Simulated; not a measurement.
# Hg2Mo2O8, r2SCAN: a self-consistent calculation at fixed positions

Program: an electronic-structure code (development build), plane waves with its own PAW datasets. The cell is a known structure type with other elements put in, at an estimated volume. It was generated, and needn't be a real material.

## Input

Lengths are in Å, energies in eV and positions fractional. Keys for the starting density, mixing and convergence are left out.

```yaml
crystal:
  lattice:
    - [0.0, 5.369375, 0.0]
    - [5.369375, 0.0, 0.0]
    - [2.684687, 2.684687, -5.984344]
  atoms:
    - { symbol: Hg, position: [0.875, 0.625, 0.75] }
    - { symbol: Hg, position: [0.125, 0.375, 0.25] }
    - { symbol: Mo, position: [0.375, 0.125, 0.75] }
    - { symbol: Mo, position: [0.625, 0.875, 0.25] }
    - { symbol: O, position: [0.1573, 0.2791, 0.9122] }
    - { symbol: O, position: [0.7791, 0.9305, 0.4122] }
    - { symbol: O, position: [0.4305, 0.8087, 0.9122] }
    - { symbol: O, position: [0.3087, 0.6573, 0.4122] }
    - { symbol: O, position: [0.8427, 0.7209, 0.0878] }
    - { symbol: O, position: [0.2209, 0.0695, 0.5878] }
    - { symbol: O, position: [0.5695, 0.1913, 0.0878] }
    - { symbol: O, position: [0.6913, 0.3427, 0.5878] }
kpoints:
  mp_grid: { grid: [4, 4, 3], shift: [0.5, 0.5, 0.0] }
magnetization:
  spin_polarized: false
scf:
  occupations: { method: methfessel_paxton, width: 0.0178 }
  lower_state_search: "off"
hamiltonian:
  pseudopotentials: { kind: paw }
  xc: r2scan
basis:
  ecutwfc: 500
```

## Result

- Free energy: -42136.5619 eV per cell, -3511.3802 eV per atom (its zero depends on the PAW datasets)
- Energy extrapolated to zero smearing: -42136.5619 eV per cell
- Valence electrons: 116
- k-points at the start of the run: 24
- Spin: not polarised

Electrons near each atom are the smooth valence density's integral over a sphere (radii in Å: Hg 1.40, Mo 1.40, O 0.95). The spheres may overlap, only waves up to 11 Å⁻¹ are summed, and the values aren't ionic charges.

| Atom | Electrons |
|---|---|
| Hg 1 | 18.15 |
| Hg 2 | 18.15 |
| Mo 3 | 14.55 |
| Mo 4 | 14.55 |
| O 5 | 5.74 |
| O 6 | 5.74 |
| O 7 | 5.74 |
| O 8 | 5.74 |
| O 9 | 5.74 |
| O 10 | 5.74 |
| O 11 | 5.74 |
| O 12 | 5.74 |

Long-wave Fourier components of the smooth valence density, as the integral over the cell of the density times exp(-iG·r), in electrons:

| h k l | d, Å | Re | Im |
|---|---|---|---|
| 0 1 1 | 4.899 | -2.30 | 0.00 |
| 1 0 0 | 4.899 | 2.30 | 0.00 |
| 1 0 1 | 4.899 | -2.30 | 0.00 |
| 0 1 0 | 4.899 | -2.30 | 0.00 |
| 1 1 0 | 3.206 | -43.2 | 0.00 |
| 1 -1 1 | 3.206 | 43.2 | 0.00 |
| 1 -1 -1 | 3.206 | -43.2 | 0.00 |
| 1 1 2 | 3.206 | 43.2 | 0.00 |
| 0 1 2 | 3.202 | -0.55 | 0.00 |
| 0 1 -1 | 3.202 | -0.55 | 0.00 |
| 1 0 2 | 3.202 | 0.55 | 0.00 |
| 1 0 -1 | 3.202 | -0.55 | 0.00 |
| 0 0 2 | 2.992 | -23.8 | 0.00 |
| 0 2 1 | 2.685 | 17.4 | 0.00 |

This state isn't known to be the ground state.
